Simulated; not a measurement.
# Cs2Co2Cl6, PBE: a self-consistent calculation at fixed positions

Program: an electronic-structure code (development build), plane waves with its own PAW datasets. The cell is strained, with displaced atoms. It was generated, and needn't be a real material.

## Input

Lengths are in Å, energies in eV and positions fractional. Keys for the starting density, mixing and convergence are left out.

```yaml
crystal:
  lattice:
    - [7.093882, 0.082544, -0.045886]
    - [-3.475456, 6.124035, 0.146937]
    - [-0.038429, 0.119908, 6.036881]
  atoms:
    - { symbol: Cs, position: [0.312613, 0.66615, 0.746626] }
    - { symbol: Cs, position: [0.660498, 0.331988, 0.263767] }
    - { symbol: Co, position: [0.989819, 0.981088, 0.02368] }
    - { symbol: Co, position: [0.994208, 0.985404, 0.48787] }
    - { symbol: Cl, position: [0.169344, 0.847818, 0.236202] }
    - { symbol: Cl, position: [0.304292, 0.138268, 0.728842] }
    - { symbol: Cl, position: [0.141985, 0.29906, 0.223366] }
    - { symbol: Cl, position: [0.851871, 0.153365, 0.730304] }
    - { symbol: Cl, position: [0.690116, 0.854478, 0.255165] }
    - { symbol: Cl, position: [0.837561, 0.68693, 0.752479] }
kpoints:
  mp_grid: { grid: [3, 3, 3], shift: [0.0, 0.5, 0.5] }
magnetization:
  spin_polarized: false
scf:
  occupations: { method: fermi_dirac }
  lower_state_search: "off"
hamiltonian:
  pseudopotentials: { kind: paw }
  xc: pbe
basis:
  ecutwfc: 420
```

## Result

- Free energy: -28081.1804 eV per cell, -2808.1180 eV per atom (its zero depends on the PAW datasets)
- Energy extrapolated to zero smearing: -28080.9985 eV per cell
- Valence electrons: 94
- k-points at the start of the run: 14
- Spin: not polarised

Electrons near each atom are the smooth valence density's integral over a sphere (radii in Å: Cs 1.40, Co 1.39, Cl 1.28). The spheres may overlap, only waves up to 11 Å⁻¹ are summed, and the values aren't ionic charges.

| Atom | Electrons |
|---|---|
| Cs 1 | 6.69 |
| Cs 2 | 6.70 |
| Co 3 | 16.46 |
| Co 4 | 16.42 |
| Cl 5 | 6.25 |
| Cl 6 | 6.20 |
| Cl 7 | 6.23 |
| Cl 8 | 6.20 |
| Cl 9 | 6.25 |
| Cl 10 | 6.22 |

Long-wave Fourier components of the smooth valence density, as its integral over the cell times exp(-iG·r), in electrons:

| h k l | d, Å | Re | Im |
|---|---|---|---|
| 1 0 0 | 6.210 | 34.2 | 0.98 |
| 0 1 0 | 6.160 | 34.6 | 3.14 |
| 1 -1 0 | 6.085 | 32.2 | -1.90 |
| 0 0 1 | 6.033 | -0.97 | -3.37 |
| 0 1 1 | 4.399 | -2.70 | -2.40 |
| 1 -1 -1 | 4.353 | 1.35 | 3.62 |
| 1 0 1 | 4.346 | 2.86 | -3.15 |
| 1 0 -1 | 4.309 | -1.13 | 1.38 |
| 0 1 -1 | 4.226 | 0.90 | 4.75 |
| 1 -1 1 | 4.218 | -0.74 | -2.77 |
| 1 1 0 | 3.591 | 26.8 | 3.09 |
| 2 -1 0 | 3.546 | 26.3 | 2.87 |
| 1 -2 0 | 3.518 | 26.1 | -3.28 |
| 1 1 1 | 3.125 | -0.40 | -2.45 |

This state isn't known to be the ground state.
